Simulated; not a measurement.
# Cs4Ti4S8, PBE +U: a self-consistent calculation at fixed positions

Program: an electronic-structure code (development build), plane waves with its own PAW datasets. The cell is a known structure type with other elements put in, at an estimated volume. It was generated, and needn't be a real material.

## Input

Lengths are in Å, energies in eV and positions fractional. Keys for the starting density, mixing and convergence are left out.

```yaml
crystal:
  lattice:
    - [6.77091224, 0.0, 0.0]
    - [3.38545612, -3.41241896, -9.39810515]
    - [3.38545612, 3.41241896, -9.39810515]
  atoms:
    - { symbol: Cs, position: [0.09905, 0.65095, 0.15095] }
    - { symbol: Cs, position: [0.59905, 0.15095, 0.65095] }
    - { symbol: Cs, position: [0.40095, 0.84905, 0.34905] }
    - { symbol: Cs, position: [0.90095, 0.34905, 0.84905] }
    - { symbol: Ti, position: [0.2966, 0.4534, 0.9534] }
    - { symbol: Ti, position: [0.7966, 0.9534, 0.4534] }
    - { symbol: Ti, position: [0.2034, 0.0466, 0.5466] }
    - { symbol: Ti, position: [0.7034, 0.5466, 0.0466] }
    - { symbol: S, position: [0.4248, 0.3252, 0.8252] }
    - { symbol: S, position: [0.9248, 0.8252, 0.3252] }
    - { symbol: S, position: [0.0752, 0.1748, 0.6748] }
    - { symbol: S, position: [0.5752, 0.6748, 0.1748] }
    - { symbol: S, position: [0.0, 0.75, 0.75] }
    - { symbol: S, position: [0.5, 0.25, 0.25] }
    - { symbol: S, position: [0.0, 0.25, 0.25] }
    - { symbol: S, position: [0.5, 0.75, 0.75] }
kpoints:
  mp_grid: { grid: [3, 3, 3], shift: [0.0, 0.5, 0.5] }
magnetization:
  spin_polarized: false
scf:
  occupations: { method: fermi_dirac, width: 0.0724 }
hamiltonian:
  pseudopotentials: { kind: paw }
  xc: pbe
  hubbard:
    projectors: all-electron-ortho-atomic
    sites: [{ species: Ti, l: d, u_eff: 2.38 }]
basis:
  ecutwfc: 420
```

## Result

- Free energy: -39907.2079 eV per cell, -2494.2005 eV per atom (its zero depends on the PAW datasets)
- Energy extrapolated to zero smearing: -39907.1170 eV per cell
- Valence electrons: 132
- k-points at the start of the run: 8
- Spin: not polarised

Electrons near each atom are the smooth valence density's integral over a sphere (radii in Å: Cs 1.40, Ti 1.40, S 1.32). The spheres may overlap, only waves up to 11 Å⁻¹ are summed, and the values aren't ionic charges.

| Atom | Electrons |
|---|---|
| Cs 1 | 6.72 |
| Cs 2 | 6.72 |
| Cs 3 | 6.72 |
| Cs 4 | 6.72 |
| Ti 5 | 10.72 |
| Ti 6 | 10.72 |
| Ti 7 | 10.72 |
| Ti 8 | 10.72 |
| S 9 | 5.27 |
| S 10 | 5.27 |
| S 11 | 5.27 |
| S 12 | 5.27 |
| S 13 | 5.44 |
| S 14 | 5.44 |
| S 15 | 5.44 |
| S 16 | 5.44 |

Eigenvalues of the Hubbard occupation matrices (for one spin):

- Ti 5 3d: 0.18 0.18 0.21 0.33 0.43
- Ti 6 3d: 0.18 0.18 0.21 0.33 0.43
- Ti 7 3d: 0.18 0.18 0.21 0.33 0.43
- Ti 8 3d: 0.18 0.18 0.21 0.33 0.43

Long-wave Fourier components of the smooth valence density, as its integral over the cell times exp(-iG·r), in electrons:

| h k l | d, Å | Re | Im |
|---|---|---|---|
| 0 1 1 | 9.398 | -36.1 | 0.00 |
| 0 2 2 | 4.699 | 8.38 | 0.00 |
| 1 0 -1 | 4.279 | -14.2 | 0.00 |
| 1 1 2 | 4.279 | -14.2 | 0.00 |
| 1 2 1 | 4.279 | 14.2 | 0.00 |
| 1 -1 0 | 4.279 | 14.2 | 0.00 |
| 0 1 -1 | 3.412 | -46.6 | 0.00 |
| 2 1 1 | 3.385 | 46.2 | 0.00 |
| 1 2 3 | 3.360 | 25.8 | 0.00 |
| 1 3 2 | 3.360 | -25.8 | 0.00 |
| 1 -2 -1 | 3.360 | -25.8 | 0.00 |
| 1 -1 -2 | 3.360 | 25.8 | 0.00 |
| 0 0 2 | 3.208 | 2.03 | 0.00 |
| 0 2 0 | 3.208 | 2.03 | 0.00 |

This state isn't known to be the ground state.
